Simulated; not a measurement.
# Zn2W2Br12Sr4Cl, revPBE: a self-consistent calculation at fixed positions

Program: an electronic-structure code (development build), plane waves with its own PAW datasets. The cell is a crystal's, with a point defect. It was generated, and needn't be a real material.

## Input

Lengths are in Å, energies in eV and positions fractional. Keys for the starting density, mixing and convergence are left out.

```yaml
crystal:
  lattice:
    - [-4.979476, -0.005392, 4.994879]
    - [4.961722, -6.8e-05, 4.977126]
    - [0.005324, 9.987638, -0.00546]
  atoms:
    - { symbol: Zn, position: [0.000313, 0.002428, 0.501973] }
    - { symbol: Zn, position: [0.492988, 0.49733, 0.991001] }
    - { symbol: W, position: [0.003667, 0.009635, 0.997093] }
    - { symbol: W, position: [0.507826, 0.503593, 0.500999] }
    - { symbol: Br, position: [0.222641, 0.757785, 0.493607] }
    - { symbol: Br, position: [0.716571, 0.275391, 0.002581] }
    - { symbol: Br, position: [0.995752, 0.004344, 0.271176] }
    - { symbol: Br, position: [0.482202, 0.495559, 0.774172] }
    - { symbol: Br, position: [0.272458, 0.72016, 0.002022] }
    - { symbol: Br, position: [0.772572, 0.212798, 0.493778] }
    - { symbol: Br, position: [0.997985, 0.999387, 0.731177] }
    - { symbol: Br, position: [0.501832, 0.499692, 0.216423] }
    - { symbol: Br, position: [0.281321, 0.27399, 0.000198] }
    - { symbol: Br, position: [0.7716, 0.78167, 0.499512] }
    - { symbol: Br, position: [0.227444, 0.221119, 0.493497] }
    - { symbol: Br, position: [0.718832, 0.72753, 0.998384] }
    - { symbol: Sr, position: [0.009223, 0.507538, 0.248237] }
    - { symbol: Sr, position: [0.499087, 0.997123, 0.737709] }
    - { symbol: Sr, position: [0.993362, 0.504833, 0.753038] }
    - { symbol: Sr, position: [0.495888, 0.001247, 0.240629] }
    - { symbol: Cl, position: [0.995891, 0.659653, 0.015889] }
kpoints:
  mp_grid: { grid: [3, 3, 2], shift: [0.5, 0.0, 0.0] }
magnetization:
  spin_polarized: false
scf:
  occupations: { method: fermi_dirac }
  lower_state_search: "off"
hamiltonian:
  pseudopotentials: { kind: paw }
  xc: revpbe
basis:
  ecutwfc: 420
```

## Result

- Free energy: -76156.2474 eV per cell, -3626.4880 eV per atom (its zero depends on the PAW datasets)
- Energy extrapolated to zero smearing: -76156.0135 eV per cell
- Valence electrons: 183
- k-points at the start of the run: 10
- Spin: not polarised

Electrons near each atom are the smooth valence density's integral over a sphere (radii in Å: Zn 1.40, W 1.40, Br 1.40, Sr 1.40, Cl 1.28). The spheres may overlap, only waves up to 11 Å⁻¹ are summed, and the values aren't ionic charges.

| Atom | Electrons |
|---|---|
| Zn 1 | 12.51 |
| Zn 2 | 12.85 |
| W 3 | 12.41 |
| W 4 | 12.27 |
| Br 5 | 6.27 |
| Br 6 | 6.33 |
| Br 7 | 6.28 |
| Br 8 | 6.38 |
| Br 9 | 6.79 |
| Br 10 | 6.35 |
| Br 11 | 6.30 |
| Br 12 | 6.30 |
| Br 13 | 6.39 |
| Br 14 | 6.33 |
| Br 15 | 6.30 |
| Br 16 | 6.71 |
| Sr 17 | 8.03 |
| Sr 18 | 7.93 |
| Sr 19 | 7.96 |
| Sr 20 | 7.92 |
| Cl 21 | 7.12 |

Long-wave Fourier components of the smooth valence density, as its integral over the cell times exp(-iG·r), in electrons:

| h k l | d, Å | Re | Im |
|---|---|---|---|
| 0 0 1 | 9.988 | 7.27 | -0.41 |
| 1 0 0 | 7.053 | 5.24 | -0.81 |
| 0 1 0 | 7.028 | -3.18 | 4.81 |
| 1 0 -1 | 5.765 | -2.24 | -0.35 |
| 1 0 1 | 5.757 | -3.00 | -2.40 |
| 0 1 -1 | 5.748 | -12.0 | 3.73 |
| 0 1 1 | 5.747 | -11.8 | 3.46 |
| 0 0 2 | 4.994 | 41.2 | -1.08 |
| 1 1 0 | 4.986 | 32.9 | 5.98 |
| 1 -1 0 | 4.971 | 33.2 | -3.21 |
| 1 1 -1 | 4.463 | -2.82 | 3.43 |
| 1 1 1 | 4.459 | -1.91 | 5.15 |
| 1 -1 -1 | 4.452 | -1.62 | -6.01 |
| 1 -1 1 | 4.448 | -2.53 | -2.80 |

This state isn't known to be the ground state.
